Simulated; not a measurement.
# Mo6SrSe8, PBEsol: a self-consistent calculation at fixed positions

Program: an electronic-structure code (development build), plane waves with its own PAW datasets. The cell is a known structure type with other elements put in, then strained and with its atoms displaced. It was generated, and needn't be a real material.

## Input

Lengths are in Å, energies in eV and positions fractional. Keys for the starting density, mixing and convergence are left out.

```yaml
crystal:
  lattice:
    - [4.800282, 2.741232, 3.891982]
    - [-4.787264, 2.786586, 3.843939]
    - [0.045787, -5.567516, 3.896048]
  atoms:
    - { symbol: Mo, position: [0.408241, 0.561269, 0.239436] }
    - { symbol: Mo, position: [0.224559, 0.410794, 0.572344] }
    - { symbol: Mo, position: [0.566544, 0.221693, 0.413217] }
    - { symbol: Mo, position: [0.582864, 0.442486, 0.767464] }
    - { symbol: Mo, position: [0.766175, 0.583712, 0.440124] }
    - { symbol: Mo, position: [0.441872, 0.763442, 0.593935] }
    - { symbol: Sr, position: [0.013087, 0.011967, 0.006536] }
    - { symbol: Se, position: [0.75575, 0.370894, 0.113623] }
    - { symbol: Se, position: [0.126782, 0.748859, 0.390487] }
    - { symbol: Se, position: [0.361734, 0.107084, 0.762684] }
    - { symbol: Se, position: [0.25381, 0.630454, 0.896106] }
    - { symbol: Se, position: [0.880386, 0.244643, 0.635079] }
    - { symbol: Se, position: [0.62247, 0.875325, 0.259975] }
    - { symbol: Se, position: [0.228336, 0.235774, 0.235138] }
    - { symbol: Se, position: [0.780886, 0.757868, 0.765778] }
kpoints:
  mp_grid: { grid: [3, 3, 3], shift: [0.5, 0.0, 0.0] }
magnetization:
  spin_polarized: false
scf:
  occupations: { method: fermi_dirac }
  lower_state_search: "off"
hamiltonian:
  pseudopotentials: { kind: paw }
  xc: pbesol
basis:
  ecutwfc: 420
```

## Result

- Free energy: -76280.7594 eV per cell, -5085.3840 eV per atom (its zero depends on the PAW datasets)
- Energy extrapolated to zero smearing: -76280.6185 eV per cell
- Valence electrons: 222
- k-points at the start of the run: 14
- Spin: not polarised

Electrons near each atom are the smooth valence density's integral over a sphere (radii in Å: Mo 1.40, Sr 1.40, Se 1.40). The spheres may overlap, only waves up to 11 Å⁻¹ are summed, and the values aren't ionic charges.

| Atom | Electrons |
|---|---|
| Mo 1 | 12.84 |
| Mo 2 | 12.75 |
| Mo 3 | 12.71 |
| Mo 4 | 12.81 |
| Mo 5 | 12.83 |
| Mo 6 | 12.87 |
| Sr 7 | 8.19 |
| Se 8 | 15.12 |
| Se 9 | 15.20 |
| Se 10 | 15.12 |
| Se 11 | 15.16 |
| Se 12 | 15.16 |
| Se 13 | 15.22 |
| Se 14 | 15.29 |
| Se 15 | 15.26 |

Long-wave Fourier components of the smooth valence density, as its integral over the cell times exp(-iG·r), in electrons:

| h k l | d, Å | Re | Im |
|---|---|---|---|
| 0 0 1 | 6.795 | -28.0 | 1.95 |
| 1 0 0 | 6.760 | -26.3 | -2.19 |
| 0 1 0 | 6.741 | -28.3 | 0.77 |
| 0 1 -1 | 4.825 | 7.63 | -2.64 |
| 1 0 1 | 4.798 | 5.22 | 0.09 |
| 1 -1 0 | 4.793 | 5.99 | 1.37 |
| 1 0 -1 | 4.786 | 7.50 | -3.77 |
| 1 1 0 | 4.754 | 5.90 | -4.59 |
| 0 1 1 | 4.747 | 3.74 | -2.74 |
| 1 -1 1 | 3.942 | 11.7 | -0.25 |
| 1 1 -1 | 3.913 | 7.85 | -2.42 |
| 1 -1 -1 | 3.892 | 5.14 | -2.30 |
| 1 1 1 | 3.877 | 17.7 | -1.16 |
| 0 0 2 | 3.397 | -33.4 | 2.10 |

This state isn't known to be the ground state.
